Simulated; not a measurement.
# Tl2Cr2S8, r2SCAN +U: a self-consistent calculation at fixed positions

Program: an electronic-structure code (development build), plane waves with its own PAW datasets. The cell is a known structure type with other elements put in, at an estimated volume. It was generated, and needn't be a real material.

## Input

Lengths are in Å, energies in eV and positions fractional. Keys for the starting density, mixing and convergence are left out.

```yaml
crystal:
  lattice:
    - [4.12701246, 4.12701246, 0.0]
    - [0.0, 4.12701246, 7.26183573]
    - [4.12701246, 0.0, 7.26183573]
  atoms:
    - { symbol: Tl, position: [0.25, 0.25, 0.25] }
    - { symbol: Tl, position: [0.75, 0.75, 0.75] }
    - { symbol: Cr, position: [0.0, 0.0, 0.0] }
    - { symbol: Cr, position: [0.5, 0.5, 0.5] }
    - { symbol: S, position: [0.25, 0.75, 0.25] }
    - { symbol: S, position: [0.75, 0.25, 0.75] }
    - { symbol: S, position: [0.25, 0.25, 0.75] }
    - { symbol: S, position: [0.75, 0.75, 0.25] }
    - { symbol: S, position: [0.3636, 0.6364, 0.6364] }
    - { symbol: S, position: [0.8636, 0.1364, 0.1364] }
    - { symbol: S, position: [0.1364, 0.8636, 0.8636] }
    - { symbol: S, position: [0.6364, 0.3636, 0.3636] }
kpoints:
  mp_grid: { grid: [4, 4, 4], shift: [0.0, 0.5, 0.5] }
magnetization:
  spin_polarized: true
scf:
  occupations: { method: fermi_dirac }
hamiltonian:
  pseudopotentials: { kind: paw }
  xc: r2scan
  hubbard:
    projectors: all-electron-ortho-atomic
    sites: [{ species: Cr, l: d, u: 4.75, j: 0.5 }]
basis:
  ecutwfc: 500
```

## Result

- Free energy: -36914.4048 eV per cell, -3076.2004 eV per atom (its zero depends on the PAW datasets)
- Energy extrapolated to zero smearing: -36914.2751 eV per cell
- Valence electrons: 102
- k-points at the start of the run: 32 (the crystal's symmetry wasn't imposed)
- Spin: collinear
- Total spin moment of the cell: about 0.0 μB

Electrons near each atom are the smooth valence density's integral over a sphere (radii in Å: Tl 1.40, Cr 1.40, S 1.32). The spheres may overlap, only waves up to 11 Å⁻¹ are summed, and the values aren't ionic charges. The spin moments are the program's own, from other spheres that don't overlap.

| Atom | Electrons | Spin moment, μB |
|---|---|---|
| Tl 1 | 11.11 | 0.00 |
| Tl 2 | 11.11 | 0.00 |
| Cr 3 | 15.72 | -1.91 |
| Cr 4 | 15.72 | 1.91 |
| S 5 | 5.59 | 0.00 |
| S 6 | 5.59 | 0.00 |
| S 7 | 5.59 | 0.00 |
| S 8 | 5.59 | 0.00 |
| S 9 | 5.45 | 0.09 |
| S 10 | 5.45 | -0.09 |
| S 11 | 5.45 | -0.09 |
| S 12 | 5.45 | 0.09 |

Long-wave Fourier components of the smooth valence density, as its integral over the cell times exp(-iG·r), in electrons:

| h k l | d, Å | Re | Im |
|---|---|---|---|
| 0 1 1 | 7.262 | 20.7 | 0.00 |
| 1 0 1 | 4.127 | 19.8 | 0.00 |
| 1 1 0 | 4.127 | 19.8 | 0.00 |
| 0 2 2 | 3.631 | 37.8 | 0.00 |
| 1 0 -1 | 3.588 | 35.2 | 0.00 |
| 1 1 2 | 3.588 | 35.2 | 0.00 |
| 1 2 1 | 3.588 | 35.2 | 0.00 |
| 1 -1 0 | 3.588 | 35.2 | 0.00 |
| 0 1 -1 | 2.918 | 32.0 | 0.00 |
| 2 1 1 | 2.918 | 32.0 | 0.00 |
| 1 2 3 | 2.726 | -3.17 | 0.00 |
| 1 -1 -2 | 2.726 | -3.17 | 0.00 |
| 1 3 2 | 2.726 | -3.17 | 0.00 |
| 1 -2 -1 | 2.726 | -3.17 | 0.00 |

This state isn't known to be the ground state.
